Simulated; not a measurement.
# Te6Ga6, PBE: a self-consistent calculation at fixed positions

Program: an electronic-structure code (development build), plane waves with its own PAW datasets. The cell is a slab in vacuum. It was generated, and needn't be a real material.

## Input

Lengths are in Å, energies in eV and positions fractional. Keys for the starting density, mixing and convergence are left out.

```yaml
crystal:
  lattice:
    - [10.142623, 0.0, 0.0]
    - [-1.871908, -8.906874, 0.0]
    - [0.0, 0.0, 19.96081335]
  atoms:
    - { symbol: Te, position: [0.172027, 0.881405, 0.49292164] }
    - { symbol: Te, position: [0.811011, 0.021501, 0.5061557] }
    - { symbol: Te, position: [0.553872, 0.288469, 0.43984798] }
    - { symbol: Te, position: [0.415583, 0.596878, 0.57416565] }
    - { symbol: Ga, position: [0.183034, 0.433144, 0.56105689] }
    - { symbol: Ga, position: [0.788723, 0.453256, 0.44764148] }
    - { symbol: Ga, position: [0.40946, 0.832344, 0.49569959] }
    - { symbol: Ga, position: [0.568658, 0.064244, 0.5073254] }
    - { symbol: Te, position: [0.174785, 0.30709, 0.42583435] }
    - { symbol: Te, position: [0.802571, 0.573722, 0.56443998] }
    - { symbol: Ga, position: [0.046216, 0.614796, 0.57017457] }
    - { symbol: Ga, position: [0.926893, 0.274526, 0.42765689] }
kpoints:
  mp_grid: { grid: [2, 2, 1], shift: [0.0, 0.5, 0.0] }
magnetization:
  spin_polarized: false
scf:
  occupations: { method: fermi_dirac }
  lower_state_search: "off"
hamiltonian:
  pseudopotentials: { kind: paw }
  xc: pbe
efield:
  axis: 3
  dipole_correction: true
basis:
  ecutwfc: 420
```

## Result

- Free energy: -64575.3880 eV per cell, -5381.2823 eV per atom (its zero depends on the PAW datasets)
- Energy extrapolated to zero smearing: -64575.3180 eV per cell
- Valence electrons: 174
- k-points at the start of the run: 2
- Spin: not polarised

Electrons near each atom are the smooth valence density's integral over a sphere (radii in Å: Te 1.40, Ga 1.40). The spheres may overlap, only waves up to 11 Å⁻¹ are summed, and the values aren't ionic charges.

| Atom | Electrons |
|---|---|
| Te 1 | 14.05 |
| Te 2 | 14.06 |
| Te 3 | 14.19 |
| Te 4 | 14.14 |
| Ga 5 | 11.90 |
| Ga 6 | 12.02 |
| Ga 7 | 11.97 |
| Ga 8 | 12.07 |
| Te 9 | 14.06 |
| Te 10 | 14.17 |
| Ga 11 | 11.97 |
| Ga 12 | 11.96 |

Long-wave Fourier components of the smooth valence density, as the integral over the cell of the density times exp(-iG·r), in electrons:

| h k l | d, Å | Re | Im |
|---|---|---|---|
| 0 0 1 | 19.961 | -162 | 1.04 |
| 0 0 2 | 9.980 | 129 | -1.69 |
| 1 0 0 | 9.926 | 6.52 | 0.01 |
| 0 1 0 | 8.907 | -25.2 | -11.9 |
| 1 0 1 | 8.888 | -1.01 | -1.72 |
| 1 0 -1 | 8.888 | -9.01 | 0.27 |
| 0 1 1 | 8.134 | -5.39 | -0.31 |
| 0 1 -1 | 8.134 | 44.1 | 19.7 |
| 1 -1 0 | 7.432 | -30.4 | 7.59 |
| 1 0 2 | 7.038 | -6.58 | 3.70 |
| 1 0 -2 | 7.038 | 8.25 | 1.30 |
| 1 -1 1 | 6.965 | 26.6 | -6.30 |
| 1 -1 -1 | 6.965 | 33.0 | -6.36 |
| 0 0 3 | 6.654 | -84.1 | 1.70 |

This state isn't known to be the ground state.
